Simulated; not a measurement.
# CrP, PBE: a self-consistent calculation at fixed positions

Program: an electronic-structure code (development build), plane waves with its own PAW datasets. The cell is a known structure type with other elements put in, at an estimated volume. It was generated, and needn't be a real material.

## Input

Lengths are in Å, energies in eV and positions fractional. Keys for the starting density, mixing and convergence are left out.

```yaml
crystal:
  lattice:
    - [0.0, 2.5562241, 2.5562241]
    - [2.5562241, 0.0, 2.5562241]
    - [2.5562241, 2.5562241, 0.0]
  atoms:
    - { symbol: Cr, position: [0.0, 0.0, 0.0], spin: 3.0 }
    - { symbol: P, position: [0.5, 0.5, 0.5] }
kpoints:
  mp_grid: { grid: [6, 6, 6], shift: [0.0, 0.0, 0.0] }
magnetization:
  spin_polarized: true
scf:
  occupations: { method: fermi_dirac, width: 0.0211 }
hamiltonian:
  pseudopotentials: { kind: paw }
  xc: pbe
basis:
  ecutwfc: 420
```

## Result

- Free energy: -4133.6400 eV per cell, -2066.8200 eV per atom (its zero depends on the PAW datasets)
- Energy extrapolated to zero smearing: -4133.6380 eV per cell
- Valence electrons: 19
- k-points at the start of the run: 16
- Spin: collinear
- Total spin moment of the cell: about 2.9 μB

Electrons near each atom are the smooth valence density's integral over a sphere (radii in Å: Cr 1.40, P 1.39). The spheres may overlap, only waves up to 11 Å⁻¹ are summed, and the values aren't ionic charges. The spin moments are the program's own, from other spheres that don't overlap.

| Atom | Electrons | Spin moment, μB |
|---|---|---|
| Cr 1 | 13.15 | 2.87 |
| P 2 | 4.58 | -0.18 |

Long-wave Fourier components of the smooth valence density, as the integral over the cell of the density times exp(-iG·r), in electrons:

| h k l | d, Å | Re | Im |
|---|---|---|---|
| 0 0 1 | 2.952 | 7.53 | 0.00 |
| 0 1 0 | 2.952 | 7.53 | 0.00 |
| 1 0 0 | 2.952 | 7.53 | 0.00 |
| 1 1 1 | 2.952 | 7.53 | 0.00 |
| 0 1 1 | 2.556 | 9.44 | 0.00 |
| 1 0 1 | 2.556 | 9.44 | 0.00 |
| 1 1 0 | 2.556 | 9.44 | 0.00 |
| 0 1 -1 | 1.808 | 5.98 | 0.00 |
| 1 0 -1 | 1.808 | 5.98 | 0.00 |
| 1 1 2 | 1.808 | 5.98 | 0.00 |
| 1 -1 0 | 1.808 | 5.98 | 0.00 |
| 1 2 1 | 1.808 | 5.98 | 0.00 |
| 2 1 1 | 1.808 | 5.98 | 0.00 |
| 0 1 2 | 1.542 | 4.91 | 0.00 |

This state isn't known to be the ground state.
